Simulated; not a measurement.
# Pd3Ta, PBE: a self-consistent calculation at fixed positions

Program: an electronic-structure code (development build), plane waves with its own PAW datasets. The cell matches entry 1523443 of the Crystallography Open Database, at 1.004 times its volume per atom.

## Input

Lengths are in Å, energies in eV and positions fractional. Keys for the starting density, mixing and convergence are left out.

```yaml
crystal:
  lattice:
    - [0.0, 3.885146, 0.0]
    - [3.885146, 0.0, 0.0]
    - [1.942573, 1.942573, -3.99429]
  atoms:
    - { symbol: Pd, position: [0.75, 0.25, 0.5] }
    - { symbol: Pd, position: [0.25, 0.75, 0.5] }
    - { symbol: Ta, position: [0.0, 0.0, 0.0] }
    - { symbol: Pd, position: [0.5, 0.5, 0.0] }
kpoints:
  mp_grid: { grid: [5, 5, 5], shift: [0.0, 0.0, 0.0] }
magnetization:
  spin_polarized: false
scf:
  occupations: { method: fermi_dirac }
  lower_state_search: "off"
hamiltonian:
  pseudopotentials: { kind: paw }
  xc: pbe
basis:
  ecutwfc: 420
```

## Result

- Free energy: -30852.7300 eV per cell, -7713.1825 eV per atom (its zero depends on the PAW datasets)
- Energy extrapolated to zero smearing: -30852.7029 eV per cell
- Valence electrons: 67
- k-points at the start of the run: 18
- Spin: not polarised

Electrons near each atom are the smooth valence density's integral over a sphere (radii in Å: Pd 1.40, Ta 1.40). The spheres may overlap, only waves up to 11 Å⁻¹ are summed, and the values aren't ionic charges.

| Atom | Electrons |
|---|---|
| Pd 1 | 17.54 |
| Pd 2 | 17.54 |
| Ta 3 | 11.13 |
| Pd 4 | 17.56 |

Long-wave Fourier components of the smooth valence density, as its integral over the cell times exp(-iG·r), in electrons:

| h k l | d, Å | Re | Im |
|---|---|---|---|
| 0 0 1 | 3.994 | -5.43 | 0.00 |
| 0 1 0 | 3.494 | -5.34 | 0.00 |
| 0 1 1 | 3.494 | -5.34 | 0.00 |
| 1 0 0 | 3.494 | -5.34 | 0.00 |
| 1 0 1 | 3.494 | -5.34 | 0.00 |
| 1 1 1 | 2.747 | -4.98 | 0.00 |
| 1 -1 0 | 2.747 | -4.98 | 0.00 |
| 1 1 0 | 2.264 | 30.5 | 0.00 |
| 1 1 2 | 2.264 | 30.5 | 0.00 |
| 1 -1 1 | 2.264 | 30.5 | 0.00 |
| 1 -1 -1 | 2.264 | 30.5 | 0.00 |
| 0 1 2 | 2.196 | -4.34 | 0.00 |
| 0 1 -1 | 2.196 | -4.34 | 0.00 |
| 1 0 2 | 2.196 | -4.34 | 0.00 |

This state isn't known to be the ground state.
